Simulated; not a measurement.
# Cs2Zn8As6, PBEsol: a self-consistent calculation at fixed positions

Program: an electronic-structure code (development build), plane waves with its own PAW datasets. The cell is a slab in vacuum. It was generated, and needn't be a real material.

## Input

Lengths are in Å, energies in eV and positions fractional. Keys for the starting density, mixing and convergence are left out.

```yaml
crystal:
  lattice:
    - [10.354522, 0.0, 0.0]
    - [0.024021, -4.177796, 0.0]
    - [0.0, 0.0, 24.90785587]
  atoms:
    - { symbol: Cs, position: [0.502384, 0.004201, 0.37248018] }
    - { symbol: Cs, position: [0.500827, 0.940268, 0.54074436] }
    - { symbol: Zn, position: [0.848201, 0.986892, 0.45574835] }
    - { symbol: Zn, position: [0.851087, 0.946954, 0.62803095] }
    - { symbol: Zn, position: [0.84567, 0.475351, 0.37221429] }
    - { symbol: Zn, position: [0.850994, 0.461585, 0.54580481] }
    - { symbol: Zn, position: [0.160811, 0.983177, 0.45701325] }
    - { symbol: Zn, position: [0.164163, 0.944805, 0.62915817] }
    - { symbol: Zn, position: [0.15167, 0.476132, 0.37200778] }
    - { symbol: Zn, position: [0.163075, 0.459177, 0.54275787] }
    - { symbol: As, position: [0.709849, 0.486135, 0.45978054] }
    - { symbol: As, position: [0.717283, 0.442573, 0.62969597] }
    - { symbol: As, position: [0.28651, 0.478161, 0.45721288] }
    - { symbol: As, position: [0.297035, 0.437618, 0.62906008] }
    - { symbol: As, position: [0.006728, 0.986366, 0.37030404] }
    - { symbol: As, position: [0.998928, 0.967083, 0.54299364] }
kpoints:
  mp_grid: { grid: [2, 4, 1], shift: [0.0, 0.5, 0.0] }
magnetization:
  spin_polarized: false
scf:
  occupations: { method: fermi_dirac }
hamiltonian:
  pseudopotentials: { kind: paw }
  xc: pbesol
basis:
  ecutwfc: 420
```

## Result

- Free energy: -66297.3462 eV per cell, -4143.5841 eV per atom (its zero depends on the PAW datasets)
- Energy extrapolated to zero smearing: -66297.3011 eV per cell
- Valence electrons: 204
- k-points at the start of the run: 4
- Spin: not polarised

Electrons near each atom are the smooth valence density's integral over a sphere (radii in Å: Cs 1.40, Zn 1.40, As 1.40). The spheres may overlap, only waves up to 11 Å⁻¹ are summed, and the values aren't ionic charges.

| Atom | Electrons |
|---|---|
| Cs 1 | 6.69 |
| Cs 2 | 6.70 |
| Zn 3 | 11.24 |
| Zn 4 | 11.17 |
| Zn 5 | 11.08 |
| Zn 6 | 11.29 |
| Zn 7 | 11.30 |
| Zn 8 | 11.13 |
| Zn 9 | 11.16 |
| Zn 10 | 11.25 |
| As 11 | 14.08 |
| As 12 | 13.96 |
| As 13 | 14.17 |
| As 14 | 13.95 |
| As 15 | 14.07 |
| As 16 | 14.20 |

Long-wave Fourier components of the smooth valence density, as its integral over the cell times exp(-iG·r), in electrons:

| h k l | d, Å | Re | Im |
|---|---|---|---|
| 0 0 1 | 24.908 | -167 | 3.32 |
| 0 0 2 | 12.454 | 80.3 | -3.52 |
| 1 0 0 | 10.354 | 50.5 | -1.52 |
| 1 0 1 | 9.561 | -41.8 | -5.51 |
| 1 0 -1 | 9.561 | -41.1 | 8.06 |
| 0 0 3 | 8.303 | 6.02 | -0.50 |
| 1 0 2 | 7.962 | 20.3 | 6.38 |
| 1 0 -2 | 7.962 | 19.0 | -7.75 |
| 1 0 3 | 6.477 | 1.82 | 1.19 |
| 1 0 -3 | 6.477 | 3.20 | -0.95 |
| 0 0 4 | 6.227 | -47.3 | 7.07 |
| 1 0 4 | 5.336 | -13.1 | -13.5 |
| 1 0 -4 | 5.336 | -14.2 | 13.8 |
| 2 0 0 | 5.177 | -39.1 | 2.17 |

This state isn't known to be the ground state.
